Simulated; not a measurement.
# Cd14Hg, a composed functional: a self-consistent calculation at fixed positions

Program: an electronic-structure code (development build), plane waves with its own PAW datasets. The cell is a crystal's, with a point defect. It was generated, and needn't be a real material.

## Input

Lengths are in Å, energies in eV and positions fractional. Keys for the starting density, mixing and convergence are left out.

```yaml
crystal:
  lattice:
    - [3.721084, 0.047799, -0.045621]
    - [-1.819147, 3.130688, 0.045112]
    - [-2.214472, 1.235197, 28.578226]
  atoms:
    - { symbol: Cd, position: [0.340525, 0.671308, 0.052443] }
    - { symbol: Cd, position: [0.627084, 0.367723, 0.947794] }
    - { symbol: Cd, position: [0.010689, 0.010745, 0.993692] }
    - { symbol: Cd, position: [0.057851, 0.900439, 0.250575] }
    - { symbol: Cd, position: [0.944758, 0.073886, 0.747557] }
    - { symbol: Cd, position: [0.768486, 0.237439, 0.345163] }
    - { symbol: Cd, position: [0.16431, 0.803172, 0.654548] }
    - { symbol: Cd, position: [0.474616, 0.510226, 0.40197] }
    - { symbol: Cd, position: [0.508936, 0.444172, 0.598881] }
    - { symbol: Cd, position: [0.139299, 0.860742, 0.458424] }
    - { symbol: Cd, position: [0.785706, 0.091041, 0.553792] }
    - { symbol: Cd, position: [0.694861, 0.30156, 0.155388] }
    - { symbol: Hg, position: [0.267344, 0.715467, 0.854576] }
    - { symbol: Cd, position: [0.391463, 0.594022, 0.200322] }
    - { symbol: Cd, position: [0.57463, 0.400737, 0.796465] }
kpoints:
  mp_grid: { grid: [6, 6, 1], shift: [0.0, 0.0, 0.5] }
magnetization:
  spin_polarized: false
scf:
  occupations: { method: fermi_dirac }
  lower_state_search: "off"
hamiltonian:
  pseudopotentials: { kind: paw }
  xc:
    exchange: { pbe: { weight: 1.0, kappa: 0.541, mu: 0.1717 } }
    correlation: lda
basis:
  ecutwfc: 420
```

## Result

- Free energy: -129524.7181 eV per cell, -8634.9812 eV per atom (its zero depends on the PAW datasets)
- Energy extrapolated to zero smearing: -129524.6187 eV per cell
- Valence electrons: 300
- k-points at the start of the run: 20
- Spin: not polarised

Electrons near each atom are the smooth valence density's integral over a sphere (radii in Å: Cd 1.40, Hg 1.40). The spheres may overlap, only waves up to 11 Å⁻¹ are summed, and the values aren't ionic charges.

| Atom | Electrons |
|---|---|
| Cd 1 | 18.80 |
| Cd 2 | 19.00 |
| Cd 3 | 19.21 |
| Cd 4 | 18.94 |
| Cd 5 | 18.97 |
| Cd 6 | 18.83 |
| Cd 7 | 18.87 |
| Cd 8 | 19.07 |
| Cd 9 | 19.29 |
| Cd 10 | 18.84 |
| Cd 11 | 19.05 |
| Cd 12 | 19.03 |
| Hg 13 | 18.69 |
| Cd 14 | 19.34 |
| Cd 15 | 19.17 |

Long-wave Fourier components of the smooth valence density, as its integral over the cell times exp(-iG·r), in electrons:

| h k l | d, Å | Re | Im |
|---|---|---|---|
| 0 0 1 | 28.539 | -0.55 | 1.66 |
| 0 0 2 | 14.270 | -2.33 | -1.46 |
| 0 0 3 | 9.513 | -0.72 | 7.43 |
| 0 0 4 | 7.135 | 5.46 | 6.24 |
| 0 0 5 | 5.708 | 76.3 | 5.44 |
| 0 0 6 | 4.756 | -1.05 | 0.82 |
| 0 0 7 | 4.077 | -2.50 | -8.61 |
| 0 0 8 | 3.567 | -7.94 | 8.13 |
| 1 0 0 | 3.237 | -13.7 | -2.05 |
| 1 0 -1 | 3.235 | -9.51 | -10.9 |
| 1 0 1 | 3.198 | -4.59 | -2.28 |
| 1 0 -2 | 3.193 | -2.46 | -1.20 |
| 0 0 9 | 3.171 | 3.18 | 2.03 |
| 1 -1 -1 | 3.169 | -14.8 | -4.62 |

This state isn't known to be the ground state.
